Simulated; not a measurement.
# LaNi8TeMg2, a composed functional: a self-consistent calculation at fixed positions

Program: an electronic-structure code (development build), plane waves with its own PAW datasets. The cell is a crystal's, with a point defect. It was generated, and needn't be a real material.

## Input

Lengths are in Å, energies in eV and positions fractional. Keys for the starting density, mixing and convergence are left out.

```yaml
crystal:
  lattice:
    - [5.192695, -0.020767, 0.000518]
    - [-2.614333, 4.582442, -0.035464]
    - [0.012828, -3.113736, 8.515794]
  atoms:
    - { symbol: La, position: [0.017829, 0.019787, 0.004825] }
    - { symbol: Ni, position: [0.51464, 0.023609, 0.482069] }
    - { symbol: Ni, position: [0.694014, 0.29217, 0.987381] }
    - { symbol: Ni, position: [0.358537, 0.668854, 0.980004] }
    - { symbol: Te, position: [0.580473, 0.638057, 0.24137] }
    - { symbol: Ni, position: [0.580694, 0.2036, 0.271337] }
    - { symbol: Ni, position: [0.073239, 0.674496, 0.255845] }
    - { symbol: Ni, position: [0.41899, 0.331379, 0.743291] }
    - { symbol: Ni, position: [0.887795, 0.32323, 0.737263] }
    - { symbol: Ni, position: [0.424994, 0.82327, 0.731782] }
    - { symbol: Mg, position: [0.177772, 0.322257, 0.442124] }
    - { symbol: Mg, position: [0.864095, 0.703493, 0.554624] }
kpoints:
  mp_grid: { grid: [4, 4, 2], shift: [0.5, 0.5, 0.5] }
magnetization:
  spin_polarized: false
scf:
  occupations: { method: fermi_dirac }
  lower_state_search: "off"
hamiltonian:
  pseudopotentials: { kind: paw }
  xc: { exchange: r2scan, correlation: pbe }
basis:
  ecutwfc: 500
```

## Result

- Free energy: -63868.3242 eV per cell, -5322.3603 eV per atom (its zero depends on the PAW datasets)
- Energy extrapolated to zero smearing: -63868.1239 eV per cell
- Valence electrons: 191
- k-points at the start of the run: 16
- Spin: not polarised

Electrons near each atom are the smooth valence density's integral over a sphere (radii in Å: La 1.40, Ni 1.38, Te 1.40, Mg 1.40). The spheres may overlap, only waves up to 11 Å⁻¹ are summed, and the values aren't ionic charges.

| Atom | Electrons |
|---|---|
| La 1 | 8.19 |
| Ni 2 | 17.61 |
| Ni 3 | 17.57 |
| Ni 4 | 17.49 |
| Te 5 | 14.34 |
| Ni 6 | 17.73 |
| Ni 7 | 17.63 |
| Ni 8 | 17.45 |
| Ni 9 | 17.50 |
| Ni 10 | 17.46 |
| Mg 11 | 8.86 |
| Mg 12 | 8.83 |

Long-wave Fourier components of the smooth valence density, as its integral over the cell times exp(-iG·r), in electrons:

| h k l | d, Å | Re | Im |
|---|---|---|---|
| 0 0 1 | 8.492 | 2.83 | 3.73 |
| 0 1 -1 | 4.512 | -31.7 | 1.46 |
| 1 -1 0 | 4.455 | -44.6 | -4.48 |
| 1 0 0 | 4.426 | -41.5 | 3.96 |
| 0 1 0 | 4.282 | -13.9 | -9.66 |
| 1 -1 1 | 4.279 | -20.5 | 6.23 |
| 1 0 -1 | 4.253 | -6.49 | 6.58 |
| 0 0 2 | 4.246 | -24.0 | 6.32 |
| 0 1 -2 | 3.741 | 9.43 | 0.15 |
| 1 -1 -1 | 3.678 | 17.7 | 8.28 |
| 1 0 1 | 3.662 | 5.81 | -3.94 |
| 1 -1 2 | 3.399 | 0.70 | 4.60 |
| 1 0 -2 | 3.385 | -1.14 | 8.12 |
| 0 1 1 | 3.377 | -1.60 | 1.15 |

This state isn't known to be the ground state.
